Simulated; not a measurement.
# Ru3SbSe4, r2SCAN +U: a self-consistent calculation at fixed positions

Program: an electronic-structure code (development build), plane waves with its own PAW datasets. The cell is a known structure type with other elements put in, at an estimated volume. It was generated, and needn't be a real material.

## Input

Lengths are in Å, energies in eV and positions fractional. Keys for the starting density, mixing and convergence are left out.

```yaml
crystal:
  lattice:
    - [0.0, 5.755604, 0.0]
    - [5.755604, 0.0, 0.0]
    - [2.877802, 2.877802, -5.734355]
  atoms:
    - { symbol: Ru, position: [0.5, 0.5, 0.0] }
    - { symbol: Sb, position: [0.0, 0.0, 0.0] }
    - { symbol: Se, position: [0.61081, 0.61081, 0.26258] }
    - { symbol: Se, position: [0.38919, 0.87339, 0.73742] }
    - { symbol: Se, position: [0.12661, 0.12661, 0.26258] }
    - { symbol: Se, position: [0.87339, 0.38919, 0.73742] }
    - { symbol: Ru, position: [0.75, 0.25, 0.5] }
    - { symbol: Ru, position: [0.25, 0.75, 0.5] }
kpoints:
  mp_grid: { grid: [4, 4, 3], shift: [0.5, 0.5, 0.5] }
magnetization:
  spin_polarized: false
scf:
  occupations: { method: gaussian, width: 0.1265 }
  lower_state_search: "off"
hamiltonian:
  pseudopotentials: { kind: paw }
  xc: r2scan
  hubbard: { projectors: atomic, sites: [{ species: Ru, l: d, u_eff: 3.76 }] }
total_charge: 1
basis:
  ecutwfc: 500
```

## Result

- Free energy: -46083.4437 eV per cell, -5760.4305 eV per atom (its zero depends on the PAW datasets)
- Energy extrapolated to zero smearing: -46083.4134 eV per cell
- Valence electrons: 126
- k-points at the start of the run: 16
- Spin: not polarised

Electrons near each atom are the smooth valence density's integral over a sphere (radii in Å: Ru 1.40, Sb 1.40, Se 1.40). The spheres may overlap, only waves up to 11 Å⁻¹ are summed, and the values aren't ionic charges.

| Atom | Electrons |
|---|---|
| Ru 1 | 15.03 |
| Sb 2 | 13.03 |
| Se 3 | 15.14 |
| Se 4 | 15.14 |
| Se 5 | 15.14 |
| Se 6 | 15.14 |
| Ru 7 | 15.11 |
| Ru 8 | 15.11 |

Eigenvalues of the Hubbard occupation matrices (for one spin):

- Ru 1 4d: 0.68 0.71 0.73 0.94 0.95
- Ru 7 4d: 0.72 0.72 0.73 0.94 0.94
- Ru 8 4d: 0.72 0.72 0.73 0.94 0.94

Long-wave Fourier components of the smooth valence density, as its integral over the cell times exp(-iG·r), in electrons:

| h k l | d, Å | Re | Im |
|---|---|---|---|
| 0 0 1 | 5.734 | -5.78 | 0.00 |
| 0 1 0 | 5.144 | -3.17 | 0.00 |
| 0 1 1 | 5.144 | -3.17 | 0.00 |
| 1 0 0 | 5.144 | -3.17 | 0.00 |
| 1 0 1 | 5.144 | -3.17 | 0.00 |
| 1 1 1 | 4.070 | -1.16 | 0.00 |
| 1 -1 0 | 4.070 | -1.16 | 0.00 |
| 1 1 0 | 3.319 | 41.0 | -45.7 |
| 1 1 2 | 3.319 | 41.0 | 45.7 |
| 1 -1 1 | 3.319 | 41.0 | -45.7 |
| 1 -1 -1 | 3.319 | 41.0 | 45.7 |
| 0 1 2 | 3.184 | 0.75 | 0.00 |
| 0 1 -1 | 3.184 | 0.75 | 0.00 |
| 1 0 2 | 3.184 | 0.75 | 0.00 |

This state isn't known to be the ground state.
